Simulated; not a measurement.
# Y2, a composed functional: a self-consistent calculation at fixed positions

Program: an electronic-structure code (development build), plane waves with its own PAW datasets. The system is an isolated atom, molecule or cluster in a periodic box.

## Input

Lengths are in Å, energies in eV and positions fractional. Keys for the starting density, mixing and convergence are left out.

```yaml
crystal:
  lattice:
    - [11.535842, 0.0, 0.0]
    - [0.0, 9.095639, 0.0]
    - [0.0, 0.0, 16.162383]
  atoms:
    - { symbol: "Y", position: [0.71957, 0.89797, 0.123316] }
    - { symbol: "Y", position: [0.773361, 0.871126, 0.41955] }
kpoints:
  mp_grid: { grid: [1, 1, 1], shift: [0.0, 0.0, 0.0] }
magnetization:
  spin_polarized: false
scf:
  occupations: { method: fermi_dirac }
  lower_state_search: "off"
hamiltonian:
  pseudopotentials: { kind: paw }
  xc: { exchange: slater, correlation: pbe }
basis:
  ecutwfc: 420
```

## Result

- Free energy: -7392.3643 eV per cell, -3696.1821 eV per atom (its zero depends on the PAW datasets)
- Energy extrapolated to zero smearing: -7392.0864 eV per cell
- Valence electrons: 22
- k-points at the start of the run: 1
- Spin: not polarised

Electrons near each atom are the smooth valence density's integral over a sphere (radii in Å: Y 1.40). The spheres may overlap, only waves up to 11 Å⁻¹ are summed, and the values aren't ionic charges.

| Atom | Electrons |
|---|---|
| Y 1 | 8.65 |
| Y 2 | 8.65 |

Long-wave Fourier components of the smooth valence density, as its integral over the cell times exp(-iG·r), in electrons:

| h k l | d, Å | Re | Im |
|---|---|---|---|
| 0 0 1 | 16.162 | -1.71 | -12.6 |
| 1 0 0 | 11.536 | -0.45 | 20.1 |
| 1 0 1 | 9.389 | 8.97 | -1.01 |
| 1 0 -1 | 9.389 | -14.1 | -2.23 |
| 0 1 0 | 9.096 | 14.6 | 12.9 |
| 0 0 2 | 8.081 | 5.09 | -1.40 |
| 0 1 1 | 7.927 | 7.00 | -10.4 |
| 0 1 -1 | 7.927 | -7.60 | 6.55 |
| 1 1 0 | 7.143 | -12.4 | 13.4 |
| 1 -1 0 | 7.143 | 11.5 | 13.5 |
| 1 0 2 | 6.619 | 1.89 | 7.51 |
| 1 0 -2 | 6.619 | -0.58 | 1.95 |
| 1 1 1 | 6.533 | 7.70 | 5.42 |
| 1 1 -1 | 6.533 | -7.50 | -9.11 |

This state isn't known to be the ground state.
